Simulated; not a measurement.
# SmS2, a composed functional: a self-consistent calculation at fixed positions

Program: an electronic-structure code (development build), plane waves with its own PAW datasets. The cell is a known structure type with other elements put in, then strained and with its atoms displaced. It was generated, and needn't be a real material.

## Input

Lengths are in Å, energies in eV and positions fractional. Keys for the starting density, mixing and convergence are left out.

```yaml
crystal:
  lattice:
    - [1.860586, 3.248571, 0.047077]
    - [-1.80067, 3.213979, 0.0055]
    - [0.067005, 0.04892, 5.938119]
  atoms:
    - { symbol: Sm, position: [0.032108, 0.006077, 0.007495] }
    - { symbol: S, position: [0.294115, 0.393243, 0.285896] }
    - { symbol: S, position: [0.685119, 0.68352, 0.747023] }
kpoints:
  mp_grid: { grid: [6, 6, 3], shift: [0.5, 0.0, 0.5] }
magnetization:
  spin_polarized: false
scf:
  occupations: { method: fermi_dirac, width: 0.0927 }
  lower_state_search: "off"
hamiltonian:
  pseudopotentials: { kind: paw }
  xc:
    exchange: { pbe: { weight: 1.0, kappa: 0.804, mu: 0.2339 } }
    correlation: pbe
basis:
  ecutwfc: 420
```

## Result

- Free energy: -10069.6799 eV per cell, -3356.5600 eV per atom (its zero depends on the PAW datasets)
- Energy extrapolated to zero smearing: -10069.3938 eV per cell
- Valence electrons: 28
- k-points at the start of the run: 54
- Spin: not polarised

Electrons near each atom are the smooth valence density's integral over a sphere (radii in Å: Sm 1.40, S 1.32). The spheres may overlap, only waves up to 11 Å⁻¹ are summed, and the values aren't ionic charges.

| Atom | Electrons |
|---|---|
| Sm 1 | 13.87 |
| S 2 | 5.27 |
| S 3 | 5.33 |

Long-wave Fourier components of the smooth valence density, as its integral over the cell times exp(-iG·r), in electrons:

| h k l | d, Å | Re | Im |
|---|---|---|---|
| 0 0 1 | 5.936 | 12.0 | -0.51 |
| 1 1 0 | 3.231 | 5.81 | -1.65 |
| 1 0 0 | 3.210 | 7.01 | -1.98 |
| 0 1 0 | 3.160 | 5.61 | 0.53 |
| 0 0 2 | 2.968 | 3.58 | 0.24 |
| 1 0 1 | 2.857 | 3.60 | -1.88 |
| 1 1 1 | 2.857 | 12.0 | -3.51 |
| 1 1 -1 | 2.819 | 4.24 | -1.28 |
| 0 1 -1 | 2.803 | 11.9 | -0.46 |
| 1 0 -1 | 2.792 | 12.3 | -0.47 |
| 0 1 1 | 2.776 | 4.81 | 0.46 |
| 1 0 2 | 2.210 | 6.83 | -1.92 |
| 1 1 2 | 2.203 | 6.55 | -2.29 |
| 0 1 -2 | 2.176 | 6.96 | 0.23 |

This state isn't known to be the ground state.
